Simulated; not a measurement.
# K2Zn2Sb2, PBE: a self-consistent calculation at fixed positions

Program: an electronic-structure code (development build), plane waves with its own PAW datasets. The cell matches entry 7221375 of the Crystallography Open Database, at 0.970 times its volume per atom.

## Input

Lengths are in Å, energies in eV and positions fractional. Keys for the starting density, mixing and convergence are left out.

```yaml
crystal:
  lattice:
    - [4.494279, 0.0, 0.0]
    - [-2.24714, 3.892165, 0.0]
    - [0.0, 0.0, 10.394259]
  atoms:
    - { symbol: K, position: [0.0, 0.0, 0.0] }
    - { symbol: K, position: [0.0, 0.0, 0.5] }
    - { symbol: Zn, position: [0.3333, 0.6667, 0.75] }
    - { symbol: Zn, position: [0.6666, 0.3333, 0.25] }
    - { symbol: Sb, position: [0.3333, 0.6667, 0.25] }
    - { symbol: Sb, position: [0.6666, 0.3333, 0.75] }
kpoints:
  mp_grid: { grid: [5, 5, 2], shift: [0.0, 0.0, 0.5] }
magnetization:
  spin_polarized: false
scf:
  occupations: { method: fermi_dirac, width: 0.0136 }
  lower_state_search: "off"
hamiltonian:
  pseudopotentials: { kind: paw }
  xc: pbe
basis:
  ecutwfc: 420
```

## Result

- Free energy: -22684.9320 eV per cell, -3780.8220 eV per atom (its zero depends on the PAW datasets)
- Energy extrapolated to zero smearing: -22684.9320 eV per cell
- Valence electrons: 72
- k-points at the start of the run: 9
- Spin: not polarised

Electrons near each atom are the smooth valence density's integral over a sphere (radii in Å: K 1.40, Zn 1.40, Sb 1.40). The spheres may overlap, only waves up to 11 Å⁻¹ are summed, and the values aren't ionic charges.

| Atom | Electrons |
|---|---|
| K 1 | 7.84 |
| K 2 | 7.84 |
| Zn 3 | 11.26 |
| Zn 4 | 11.26 |
| Sb 5 | 13.26 |
| Sb 6 | 13.26 |

Long-wave Fourier components of the smooth valence density, as its integral over the cell times exp(-iG·r), in electrons:

| h k l | d, Å | Re | Im |
|---|---|---|---|
| 0 0 2 | 5.197 | -31.5 | 0.00 |
| 0 1 0 | 3.892 | -8.05 | 0.00 |
| 1 0 0 | 3.892 | -8.05 | -0.01 |
| 1 -1 0 | 3.892 | -8.05 | -0.01 |
| 0 1 1 | 3.645 | 1.90 | 0.00 |
| 0 1 -1 | 3.645 | -1.90 | 0.00 |
| 1 0 1 | 3.645 | -1.90 | 0.00 |
| 1 0 -1 | 3.645 | 1.90 | 0.00 |
| 1 -1 1 | 3.645 | 1.90 | 0.00 |
| 1 -1 -1 | 3.645 | -1.90 | 0.00 |
| 0 1 2 | 3.115 | 28.2 | 0.00 |
| 0 1 -2 | 3.115 | 28.2 | 0.00 |
| 1 0 2 | 3.115 | 28.2 | 0.01 |
| 1 0 -2 | 3.115 | 28.2 | 0.01 |

This state isn't known to be the ground state.
